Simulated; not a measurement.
# O8Te2Se2, a composed functional: a self-consistent calculation at fixed positions

Program: an electronic-structure code (development build), plane waves with its own PAW datasets. The cell is strained, with displaced atoms. It was generated, and needn't be a real material.

## Input

Lengths are in Å, energies in eV and positions fractional. Keys for the starting density, mixing and convergence are left out.

```yaml
crystal:
  lattice:
    - [4.425569, 0.009581, 0.03044]
    - [-0.069629, 6.866303, 0.022818]
    - [-2.129969, -3.421338, 6.282579]
  atoms:
    - { symbol: O, position: [0.357457, 0.798532, 0.215735] }
    - { symbol: Te, position: [0.366891, 0.109669, 0.218528] }
    - { symbol: O, position: [0.829059, 0.218844, 0.466387] }
    - { symbol: O, position: [0.688068, 0.062489, 0.088389] }
    - { symbol: O, position: [0.333496, 0.378825, 0.182502] }
    - { symbol: O, position: [0.844049, 0.762166, 0.511067] }
    - { symbol: Se, position: [0.86478, 0.361673, 0.75819] }
    - { symbol: Te, position: [0.604034, 0.877199, 0.760801] }
    - { symbol: O, position: [0.092894, 0.923808, 0.906105] }
    - { symbol: O, position: [0.653366, 0.580405, 0.800852] }
    - { symbol: O, position: [0.609184, 0.193782, 0.763778] }
    - { symbol: Se, position: [0.634578, 0.632515, 0.245271] }
kpoints:
  mp_grid: { grid: [4, 3, 3], shift: [0.5, 0.0, 0.0] }
magnetization:
  spin_polarized: false
scf:
  occupations: { method: fermi_dirac }
  lower_state_search: "off"
hamiltonian:
  pseudopotentials: { kind: paw }
  xc: { exchange: { pbe: 0.6, b88: 0.4 }, correlation: lyp }
basis:
  ecutwfc: 420
```

## Result

- Free energy: -29453.5194 eV per cell, -2454.4599 eV per atom (its zero depends on the PAW datasets)
- Energy extrapolated to zero smearing: -29453.5194 eV per cell
- Valence electrons: 112
- k-points at the start of the run: 18
- Spin: not polarised

Electrons near each atom are the smooth valence density's integral over a sphere (radii in Å: O 0.95, Te 1.40, Se 1.40). The spheres may overlap, only waves up to 11 Å⁻¹ are summed, and the values aren't ionic charges.

| Atom | Electrons |
|---|---|
| O 1 | 5.75 |
| Te 2 | 14.44 |
| O 3 | 5.61 |
| O 4 | 5.76 |
| O 5 | 5.66 |
| O 6 | 5.71 |
| Se 7 | 16.38 |
| Te 8 | 13.92 |
| O 9 | 5.68 |
| O 10 | 5.74 |
| O 11 | 5.84 |
| Se 12 | 15.99 |

Long-wave Fourier components of the smooth valence density, as the integral over the cell of the density times exp(-iG·r), in electrons:

| h k l | d, Å | Re | Im |
|---|---|---|---|
| 0 0 1 | 6.309 | 8.90 | -0.16 |
| 0 1 0 | 6.046 | 7.77 | -0.15 |
| 0 1 -1 | 6.016 | 2.67 | -0.12 |
| 1 0 0 | 4.195 | -21.7 | 26.8 |
| 1 0 -1 | 4.157 | 17.4 | -25.3 |
| 1 -1 0 | 3.733 | -2.28 | -1.68 |
| 1 1 -1 | 3.706 | -1.36 | -3.92 |
| 0 1 1 | 3.596 | 9.06 | -1.77 |
| 0 1 -2 | 3.577 | 12.5 | 2.51 |
| 0 2 -1 | 3.433 | 47.2 | 1.15 |
| 1 -1 1 | 3.226 | -7.55 | -21.4 |
| 1 1 0 | 3.217 | -9.97 | -18.4 |
| 1 -1 -1 | 3.200 | 7.60 | 16.4 |
| 1 1 -2 | 3.174 | 7.18 | 18.1 |

This state isn't known to be the ground state.
